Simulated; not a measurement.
# Pt2LuSi2, HSE06: a self-consistent calculation at fixed positions

Program: an electronic-structure code (development build), plane waves with its own PAW datasets. The cell is a known structure type with other elements put in, at an estimated volume. It was generated, and needn't be a real material.

## Input

Lengths are in Å, energies in eV and positions fractional. Keys for the starting density, mixing and convergence are left out.

```yaml
crystal:
  lattice:
    - [0.0, 4.216334, 0.0]
    - [4.216334, 0.0, 0.0]
    - [2.108167, 2.108167, -4.898979]
  atoms:
    - { symbol: Pt, position: [0.75, 0.25, 0.5] }
    - { symbol: Pt, position: [0.25, 0.75, 0.5] }
    - { symbol: Lu, position: [0.0, 0.0, 0.0] }
    - { symbol: Si, position: [0.375, 0.375, 0.25] }
    - { symbol: Si, position: [0.625, 0.625, 0.75] }
kpoints:
  mp_grid: { grid: [3, 3, 3], shift: [0, 0, 0] }
magnetization:
  spin_polarized: false
scf:
  occupations: { method: fermi_dirac }
hamiltonian:
  pseudopotentials: { kind: paw }
  xc: hse06
basis:
  ecutwfc: 420
```

## Result

The hybrid ran on the mesh above. Its free energy and density were then corrected to a 5×5×4 mesh, by adding the change that a PBE run showed between the two meshes.

- Free energy: -41060.3347 eV per cell, -8212.0669 eV per atom (its zero depends on the PAW datasets)
- Valence electrons: 69
- k-points at the start of the run: 6
- Spin: not polarised

Electrons near each atom are the smooth valence density's integral over a sphere (radii in Å: Pt 1.40, Lu 1.40, Si 1.40). The spheres may overlap, only waves up to 11 Å⁻¹ are summed, and the values aren't ionic charges.

| Atom | Electrons |
|---|---|
| Pt 1 | 17.30 |
| Pt 2 | 17.30 |
| Lu 3 | 22.70 |
| Si 4 | 3.79 |
| Si 5 | 3.79 |

Long-wave Fourier components of the smooth valence density, as its integral over the cell times exp(-iG·r), in electrons:

| h k l | d, Å | Re | Im |
|---|---|---|---|
| 0 0 1 | 4.899 | -8.35 | 0.00 |
| 0 1 0 | 3.873 | 16.8 | 0.00 |
| 0 1 1 | 3.873 | 16.8 | 0.00 |
| 1 0 0 | 3.873 | 16.8 | 0.00 |
| 1 0 1 | 3.873 | 16.8 | 0.00 |
| 1 1 1 | 2.981 | -2.59 | 0.00 |
| 1 -1 0 | 2.981 | -2.59 | 0.00 |
| 0 1 2 | 2.582 | 16.4 | 0.00 |
| 0 1 -1 | 2.582 | 16.4 | 0.00 |
| 1 0 2 | 2.582 | 16.4 | 0.00 |
| 1 0 -1 | 2.582 | 16.4 | 0.00 |
| 1 1 0 | 2.547 | 33.7 | 0.00 |
| 1 1 2 | 2.547 | 33.7 | 0.00 |
| 1 -1 1 | 2.547 | 33.7 | 0.00 |

This state isn't known to be the ground state.
